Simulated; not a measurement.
# Mg2Ba2Ge2, a composed functional: a self-consistent calculation at fixed positions

Program: an electronic-structure code (development build), plane waves with its own PAW datasets. The cell is strained, with displaced atoms. It was generated, and needn't be a real material.

## Input

Lengths are in Å, energies in eV and positions fractional. Keys for the starting density, mixing and convergence are left out.

```yaml
crystal:
  lattice:
    - [4.571225, -0.015964, -0.005154]
    - [-0.015964, 4.60408, -0.005295]
    - [-0.008798, -0.009038, 7.948451]
  atoms:
    - { symbol: Mg, position: [0.007188, 0.053861, 0.996094] }
    - { symbol: Mg, position: [0.425367, 0.487062, 0.997037] }
    - { symbol: Ba, position: [0.53644, 0.036729, 0.646374] }
    - { symbol: Ba, position: [0.009409, 0.486955, 0.302582] }
    - { symbol: Ge, position: [0.497324, 0.043812, 0.212847] }
    - { symbol: Ge, position: [0.950572, 0.538536, 0.7893] }
kpoints:
  mp_grid: { grid: [4, 4, 3], shift: [0.5, 0.0, 0.0] }
magnetization:
  spin_polarized: false
scf:
  occupations: { method: fermi_dirac, width: 0.1136 }
  lower_state_search: "off"
hamiltonian:
  pseudopotentials: { kind: paw }
  xc: { exchange: r2scan, correlation: pbesol }
basis:
  ecutwfc: 500
```

## Result

- Free energy: -24425.6403 eV per cell, -4070.9401 eV per atom (its zero depends on the PAW datasets)
- Energy extrapolated to zero smearing: -24425.6340 eV per cell
- Valence electrons: 68
- k-points at the start of the run: 24
- Spin: not polarised

Electrons near each atom are the smooth valence density's integral over a sphere (radii in Å: Mg 1.40, Ba 1.40, Ge 1.40). The spheres may overlap, only waves up to 11 Å⁻¹ are summed, and the values aren't ionic charges.

| Atom | Electrons |
|---|---|
| Mg 1 | 8.95 |
| Mg 2 | 8.98 |
| Ba 3 | 7.40 |
| Ba 4 | 7.44 |
| Ge 5 | 13.02 |
| Ge 6 | 12.97 |

Long-wave Fourier components of the smooth valence density, as the integral over the cell of the density times exp(-iG·r), in electrons:

| h k l | d, Å | Re | Im |
|---|---|---|---|
| 0 0 1 | 7.948 | 17.3 | -0.90 |
| 0 1 0 | 4.604 | -0.71 | -5.70 |
| 1 0 0 | 4.571 | 0.48 | 0.28 |
| 0 1 -1 | 3.988 | 3.07 | 9.91 |
| 0 1 1 | 3.980 | -6.99 | -14.9 |
| 0 0 2 | 3.974 | -9.91 | -0.89 |
| 1 0 -1 | 3.966 | 6.95 | -16.4 |
| 1 0 1 | 3.959 | -2.43 | 8.96 |
| 1 -1 0 | 3.255 | -12.5 | -2.93 |
| 1 1 0 | 3.233 | -14.4 | 4.63 |
| 1 -1 1 | 3.012 | 15.1 | 4.56 |
| 1 -1 -1 | 3.012 | 9.97 | 0.92 |
| 0 1 -2 | 3.012 | 4.16 | 11.8 |
| 0 1 2 | 3.005 | -1.39 | -16.2 |

This state isn't known to be the ground state.
